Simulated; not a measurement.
# Na2B2F8, a composed functional: a self-consistent calculation at fixed positions

Program: an electronic-structure code (development build), plane waves with its own PAW datasets. The cell is strained, with displaced atoms. It was generated, and needn't be a real material.

## Input

Lengths are in Å, energies in eV and positions fractional. Keys for the starting density, mixing and convergence are left out.

```yaml
crystal:
  lattice:
    - [3.471828, 3.153366, 0.00933]
    - [3.468983, -3.150259, 0.017264]
    - [-0.026418, 0.008605, -6.869617]
  atoms:
    - { symbol: Na, position: [0.649276, 0.351687, 0.749093] }
    - { symbol: Na, position: [0.336834, 0.660856, 0.253951] }
    - { symbol: B, position: [0.152148, 0.822316, 0.749462] }
    - { symbol: B, position: [0.836837, 0.155693, 0.251799] }
    - { symbol: F, position: [0.266532, 0.704779, 0.903724] }
    - { symbol: F, position: [0.717779, 0.303459, 0.398486] }
    - { symbol: F, position: [0.706493, 0.291296, 0.095309] }
    - { symbol: F, position: [0.279498, 0.732283, 0.585777] }
    - { symbol: F, position: [0.200639, 0.125698, 0.752748] }
    - { symbol: F, position: [0.807142, 0.861621, 0.248488] }
    - { symbol: F, position: [0.146236, 0.201116, 0.258411] }
    - { symbol: F, position: [0.863183, 0.80187, 0.768946] }
kpoints:
  mp_grid: { grid: [4, 4, 3], shift: [0.5, 0.5, 0.5] }
magnetization:
  spin_polarized: false
scf:
  occupations: { method: fermi_dirac }
  lower_state_search: "off"
hamiltonian:
  pseudopotentials: { kind: paw }
  xc: { exchange: r2scan, correlation: pbe }
basis:
  ecutwfc: 500
```

## Result

- Free energy: -9782.6499 eV per cell, -815.2208 eV per atom (its zero depends on the PAW datasets)
- Energy extrapolated to zero smearing: -9782.6499 eV per cell
- Valence electrons: 80
- k-points at the start of the run: 24
- Spin: not polarised

Electrons near each atom are the smooth valence density's integral over a sphere (radii in Å: Na 1.40, B 1.15, F 0.96). The spheres may overlap, only waves up to 11 Å⁻¹ are summed, and the values aren't ionic charges.

| Atom | Electrons |
|---|---|
| Na 1 | 8.18 |
| Na 2 | 8.21 |
| B 3 | 7.03 |
| B 4 | 6.40 |
| F 5 | 6.98 |
| F 6 | 6.96 |
| F 7 | 6.92 |
| F 8 | 6.95 |
| F 9 | 6.87 |
| F 10 | 6.88 |
| F 11 | 6.84 |
| F 12 | 6.91 |

Long-wave Fourier components of the smooth valence density, as its integral over the cell times exp(-iG·r), in electrons:

| h k l | d, Å | Re | Im |
|---|---|---|---|
| 0 0 1 | 6.869 | 0.28 | -0.55 |
| 1 0 0 | 4.668 | 0.96 | -0.94 |
| 0 1 0 | 4.664 | -0.39 | 0.96 |
| 0 1 -1 | 3.871 | 6.25 | -0.39 |
| 1 0 -1 | 3.867 | -5.46 | 0.83 |
| 1 0 1 | 3.855 | 6.46 | 1.36 |
| 0 1 1 | 3.846 | -6.52 | 0.82 |
| 1 1 0 | 3.470 | 27.9 | 0.37 |
| 0 0 2 | 3.435 | -31.1 | 2.87 |
| 1 -1 0 | 3.152 | -5.47 | -3.27 |
| 1 1 -1 | 3.107 | -0.30 | 2.56 |
| 1 1 1 | 3.088 | -0.80 | 2.67 |
| 1 -1 1 | 2.867 | 17.5 | 0.27 |
| 1 -1 -1 | 2.862 | -16.0 | -0.67 |

This state isn't known to be the ground state.
